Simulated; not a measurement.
# AsSi2C2SOH5, a composed functional: a self-consistent calculation at fixed positions

Program: an electronic-structure code (development build), plane waves with its own PAW datasets. The system is an isolated atom, molecule or cluster in a periodic box.

## Input

Lengths are in Å, energies in eV and positions fractional. Keys for the starting density, mixing and convergence are left out.

```yaml
crystal:
  lattice:
    - [11.820743, 0.0, 0.0]
    - [0.0, 14.343131, 0.0]
    - [0.0, 0.0, 12.553843]
  atoms:
    - { symbol: As, position: [0.3327361, 0.529529516, 0.582187749] }
    - { symbol: Si, position: [0.500042057, 0.60225283, 0.639239556] }
    - { symbol: C, position: [0.599311765, 0.533301747, 0.675253102] }
    - { symbol: Si, position: [0.417892989, 0.426102477, 0.482177849] }
    - { symbol: C, position: [0.468105318, 0.349462978, 0.413230534] }
    - { symbol: S, position: [0.52416905, 0.257891444, 0.336935039] }
    - { symbol: O, position: [0.512154166, 0.723226136, 0.656599527] }
    - { symbol: H, position: [0.312922014, 0.601804191, 0.50214142] }
    - { symbol: H, position: [0.594731469, 0.460188557, 0.670238794] }
    - { symbol: H, position: [0.687077986, 0.558472533, 0.705351524] }
    - { symbol: H, position: [0.61162673, 0.31136484, 0.294648476] }
    - { symbol: H, position: [0.55949344, 0.742108556, 0.59801389] }
kpoints:
  mp_grid: { grid: [1, 1, 1], shift: [0.0, 0.0, 0.0] }
magnetization:
  spin_polarized: false
scf:
  occupations: { method: fermi_dirac }
  lower_state_search: "off"
hamiltonian:
  pseudopotentials: { kind: paw }
  xc: { exchange: r2scan, correlation: pbesol }
basis:
  ecutwfc: 500
```

## Result

- Free energy: -8210.2081 eV per cell, -684.1840 eV per atom (its zero depends on the PAW datasets)
- Energy extrapolated to zero smearing: -8210.2080 eV per cell
- Valence electrons: 48
- k-points at the start of the run: 1
- Spin: not polarised

Electrons near each atom are the smooth valence density's integral over a sphere (radii in Å: As 1.40, Si 1.40, C 1.06, S 1.32, O 0.95, H 0.66). The spheres may overlap, only waves up to 11 Å⁻¹ are summed, and the values aren't ionic charges.

| Atom | Electrons |
|---|---|
| As 1 | 14.46 |
| Si 2 | 4.54 |
| C 3 | 4.39 |
| Si 4 | 4.26 |
| C 5 | 4.06 |
| S 6 | 5.63 |
| O 7 | 5.90 |
| H 8 | 0.73 |
| H 9 | 0.91 |
| H 10 | 0.78 |
| H 11 | 0.72 |
| H 12 | 1.06 |

Long-wave Fourier components of the smooth valence density, as its integral over the cell times exp(-iG·r), in electrons:

| h k l | d, Å | Re | Im |
|---|---|---|---|
| 0 1 0 | 14.343 | -31.2 | 1.54 |
| 0 0 1 | 12.554 | -32.7 | 12.5 |
| 1 0 0 | 11.821 | -35.8 | -10.1 |
| 0 1 1 | 9.447 | 6.43 | -13.7 |
| 0 1 -1 | 9.447 | 39.3 | 11.8 |
| 1 1 0 | 9.122 | 21.9 | 10.7 |
| 1 -1 0 | 9.122 | 19.2 | 11.0 |
| 1 0 1 | 8.606 | 26.3 | 3.53 |
| 1 0 -1 | 8.606 | 20.6 | 18.8 |
| 1 1 1 | 7.380 | -3.62 | -4.22 |
| 1 1 -1 | 7.380 | -27.8 | -18.3 |
| 1 -1 1 | 7.380 | -30.5 | -2.30 |
| 1 -1 -1 | 7.380 | 3.51 | -19.4 |
| 0 2 0 | 7.172 | 7.55 | -5.23 |

This state isn't known to be the ground state.
